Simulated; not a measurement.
# Mo4S4Te4Ga, PBE: a self-consistent calculation at fixed positions

Program: an electronic-structure code (development build), plane waves with its own PAW datasets. The cell is a known structure type with other elements put in, then strained and with its atoms displaced. It was generated, and needn't be a real material.

## Input

Lengths are in Å, energies in eV and positions fractional. Keys for the starting density, mixing and convergence are left out.

```yaml
crystal:
  lattice:
    - [-0.004914, 5.214701, 5.302109]
    - [5.241737, -0.024297, 5.321493]
    - [5.110322, 5.10267, 0.107117]
  atoms:
    - { symbol: Mo, position: [0.394396, 0.415359, 0.376544] }
    - { symbol: Mo, position: [0.777269, 0.391923, 0.430987] }
    - { symbol: Mo, position: [0.396708, 0.418847, 0.805691] }
    - { symbol: Mo, position: [0.387121, 0.768568, 0.394315] }
    - { symbol: S, position: [0.612909, 0.617048, 0.634351] }
    - { symbol: S, position: [0.066168, 0.640973, 0.637887] }
    - { symbol: S, position: [0.630562, 0.648461, 0.111912] }
    - { symbol: S, position: [0.661816, 0.099922, 0.630839] }
    - { symbol: Te, position: [0.093386, 0.162019, 0.132059] }
    - { symbol: Te, position: [0.613846, 0.112703, 0.115097] }
    - { symbol: Te, position: [0.141116, 0.147549, 0.550043] }
    - { symbol: Te, position: [0.097631, 0.624971, 0.129872] }
    - { symbol: Ga, position: [0.010409, 0.985503, 0.020083] }
kpoints:
  mp_grid: { grid: [3, 3, 3], shift: [0.5, 0.5, 0.5] }
magnetization:
  spin_polarized: false
scf:
  occupations: { method: fermi_dirac }
  lower_state_search: "off"
hamiltonian:
  pseudopotentials: { kind: paw }
  xc: pbe
basis:
  ecutwfc: 420
```

## Result

- Free energy: -55137.6504 eV per cell, -4241.3577 eV per atom (its zero depends on the PAW datasets)
- Energy extrapolated to zero smearing: -55137.5694 eV per cell
- Valence electrons: 157
- k-points at the start of the run: 14
- Spin: not polarised

Electrons near each atom are the smooth valence density's integral over a sphere (radii in Å: Mo 1.40, S 1.32, Te 1.40, Ga 1.40). The spheres may overlap, only waves up to 11 Å⁻¹ are summed, and the values aren't ionic charges.

| Atom | Electrons |
|---|---|
| Mo 1 | 12.56 |
| Mo 2 | 13.09 |
| Mo 3 | 12.81 |
| Mo 4 | 12.92 |
| S 5 | 5.68 |
| S 6 | 5.24 |
| S 7 | 5.59 |
| S 8 | 5.36 |
| Te 9 | 14.34 |
| Te 10 | 14.27 |
| Te 11 | 14.24 |
| Te 12 | 14.41 |
| Ga 13 | 12.82 |

Long-wave Fourier components of the smooth valence density, as its integral over the cell times exp(-iG·r), in electrons:

| h k l | d, Å | Re | Im |
|---|---|---|---|
| 0 1 0 | 6.074 | -6.45 | -20.2 |
| 1 0 0 | 6.044 | 1.56 | -19.4 |
| 1 1 1 | 6.034 | -7.89 | 25.4 |
| 0 0 1 | 5.872 | -3.09 | -27.8 |
| 1 1 0 | 5.256 | 22.8 | 1.89 |
| 0 1 1 | 5.176 | 20.1 | -0.20 |
| 1 0 1 | 5.169 | 15.7 | -2.27 |
| 1 2 1 | 3.734 | 17.2 | -0.10 |
| 2 1 1 | 3.718 | 13.1 | -4.66 |
| 1 -1 0 | 3.707 | 14.2 | 4.60 |
| 0 1 -1 | 3.654 | 16.1 | 6.11 |
| 1 0 -1 | 3.644 | 16.7 | 6.72 |
| 1 1 2 | 3.610 | 12.7 | -3.05 |
| 2 2 1 | 3.189 | -3.17 | 19.3 |

This state isn't known to be the ground state.
